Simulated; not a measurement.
# Bi2Cl4Tl2Ca2, a composed functional: a self-consistent calculation at fixed positions

Program: an electronic-structure code (development build), plane waves with its own PAW datasets. The cell is a known structure type with other elements put in, at an estimated volume. It was generated, and needn't be a real material.

## Input

Lengths are in Å, energies in eV and positions fractional. Keys for the starting density, mixing and convergence are left out.

```yaml
crystal:
  lattice:
    - [4.172325, 0.0, 0.0]
    - [2.086163, -6.720503, 0.0]
    - [0.0, 0.0, -9.03741]
  atoms:
    - { symbol: Bi, position: [0.2997, 0.4006, 0.75] }
    - { symbol: Bi, position: [0.7003, 0.5994, 0.25] }
    - { symbol: Cl, position: [0.35239, 0.29522, 0.43825] }
    - { symbol: Cl, position: [0.64761, 0.70478, 0.93825] }
    - { symbol: Cl, position: [0.64761, 0.70478, 0.56175] }
    - { symbol: Cl, position: [0.35239, 0.29522, 0.06175] }
    - { symbol: Tl, position: [0.0, 0.0, 0.5] }
    - { symbol: Tl, position: [0.0, 0.0, 0.0] }
    - { symbol: Ca, position: [0.93727, 0.12546, 0.75] }
    - { symbol: Ca, position: [0.06273, 0.87454, 0.25] }
kpoints:
  mp_grid: { grid: [5, 3, 2], shift: [0.5, 0.5, 0.0] }
magnetization:
  spin_polarized: false
scf:
  occupations: { method: fermi_dirac }
  lower_state_search: "off"
hamiltonian:
  pseudopotentials: { kind: paw }
  xc:
    exchange: { pbe: { weight: 1.0, kappa: 0.617, mu: 0.1062 } }
    correlation: pbe
basis:
  ecutwfc: 420
```

## Result

- Free energy: -54653.6907 eV per cell, -5465.3691 eV per atom (its zero depends on the PAW datasets)
- Energy extrapolated to zero smearing: -54653.5801 eV per cell
- Valence electrons: 104
- k-points at the start of the run: 16
- Spin: not polarised

Electrons near each atom are the smooth valence density's integral over a sphere (radii in Å: Bi 1.40, Cl 1.28, Tl 1.40, Ca 1.40). The spheres may overlap, only waves up to 11 Å⁻¹ are summed, and the values aren't ionic charges.

| Atom | Electrons |
|---|---|
| Bi 1 | 12.87 |
| Bi 2 | 12.87 |
| Cl 3 | 6.11 |
| Cl 4 | 6.11 |
| Cl 5 | 6.11 |
| Cl 6 | 6.11 |
| Tl 7 | 11.50 |
| Tl 8 | 11.50 |
| Ca 9 | 9.06 |
| Ca 10 | 9.06 |

Long-wave Fourier components of the smooth valence density, as its integral over the cell times exp(-iG·r), in electrons:

| h k l | d, Å | Re | Im |
|---|---|---|---|
| 0 1 0 | 6.721 | 6.53 | 0.00 |
| 0 1 1 | 5.393 | 17.2 | 0.00 |
| 0 1 -1 | 5.393 | -17.2 | 0.00 |
| 0 0 2 | 4.519 | -3.09 | 0.00 |
| 1 0 0 | 3.985 | 12.6 | 0.00 |
| 1 1 0 | 3.985 | 12.6 | 0.00 |
| 0 1 2 | 3.750 | 19.8 | 0.00 |
| 0 1 -2 | 3.750 | 19.8 | 0.00 |
| 1 0 1 | 3.646 | 7.60 | 0.00 |
| 1 0 -1 | 3.646 | -7.60 | 0.00 |
| 1 1 1 | 3.646 | -7.60 | 0.00 |
| 1 1 -1 | 3.646 | 7.60 | 0.00 |
| 0 2 0 | 3.360 | 7.08 | 0.00 |
| 0 2 1 | 3.150 | -0.72 | 0.00 |

This state isn't known to be the ground state.
